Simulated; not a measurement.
# Tl3Y3Au3, a composed functional: a self-consistent calculation at fixed positions

Program: an electronic-structure code (development build), plane waves with its own PAW datasets. The cell is a known structure type with other elements put in, then strained and with its atoms displaced. It was generated, and needn't be a real material.

## Input

Lengths are in Å, energies in eV and positions fractional. Keys for the starting density, mixing and convergence are left out.

```yaml
crystal:
  lattice:
    - [3.736936, 6.409264, 0.033807]
    - [-3.913082, 6.510961, 0.076115]
    - [-0.025923, 0.038885, 4.751926]
  atoms:
    - { symbol: Tl, position: [0.356496, 0.321018, 0.4564] }
    - { symbol: Tl, position: [0.667365, 0.659127, 0.448624] }
    - { symbol: "Y", position: [0.525319, 0.430767, 0.974957] }
    - { symbol: "Y", position: [0.393095, 0.01431, 0.095568] }
    - { symbol: "Y", position: [0.0121, 0.555734, 0.994077] }
    - { symbol: Tl, position: [0.008104, 0.006328, 0.015491] }
    - { symbol: Au, position: [0.275808, 0.778516, 0.470152] }
    - { symbol: Au, position: [0.788971, 0.94748, 0.450451] }
    - { symbol: Au, position: [0.970539, 0.281932, 0.510204] }
kpoints:
  mp_grid: { grid: [2, 2, 2], shift: [0, 0, 0] }
magnetization:
  spin_polarized: false
scf:
  occupations: { method: cold, width: 0.2142 }
hamiltonian:
  pseudopotentials: { kind: paw }
  xc:
    exchange: pbe
    correlation: pbe
    exx: { coeff: 0.173, omega: 0.287 }
basis:
  ecutwfc: 420
```

## Result

The hybrid ran on the mesh above. Its free energy and density were then corrected to a 3×3×4 mesh, by adding the change that a PBE run showed between the two meshes.

- Free energy: -85346.7864 eV per cell, -9482.9763 eV per atom (its zero depends on the PAW datasets)
- Valence electrons: 129
- k-points at the start of the run: 8
- Spin: not polarised

Electrons near each atom are the smooth valence density's integral over a sphere (radii in Å: Tl 1.40, Y 1.40, Au 1.40). The spheres may overlap, only waves up to 11 Å⁻¹ are summed, and the values aren't ionic charges.

| Atom | Electrons |
|---|---|
| Tl 1 | 11.52 |
| Tl 2 | 11.56 |
| Y 3 | 8.75 |
| Y 4 | 8.83 |
| Y 5 | 8.69 |
| Tl 6 | 11.37 |
| Au 7 | 17.87 |
| Au 8 | 17.79 |
| Au 9 | 17.80 |

Long-wave Fourier components of the smooth valence density, as its integral over the cell times exp(-iG·r), in electrons:

| h k l | d, Å | Re | Im |
|---|---|---|---|
| 0 1 0 | 6.659 | 8.41 | 2.93 |
| 1 0 0 | 6.505 | 9.79 | -1.68 |
| 1 1 0 | 6.458 | 8.29 | -5.42 |
| 0 0 1 | 4.751 | -33.0 | -16.4 |
| 0 1 1 | 3.901 | 2.76 | -13.0 |
| 1 1 1 | 3.857 | 1.59 | 9.16 |
| 1 0 -1 | 3.838 | -0.50 | -10.3 |
| 0 1 -1 | 3.836 | -7.39 | 3.10 |
| 1 0 1 | 3.835 | -1.59 | -1.41 |
| 1 -1 0 | 3.824 | 8.47 | 12.1 |
| 1 1 -1 | 3.797 | -1.35 | 2.48 |
| 1 2 0 | 3.795 | 7.36 | 15.7 |
| 2 1 0 | 3.709 | -2.80 | -17.8 |
| 0 2 0 | 3.330 | -0.25 | 15.5 |

This state isn't known to be the ground state.
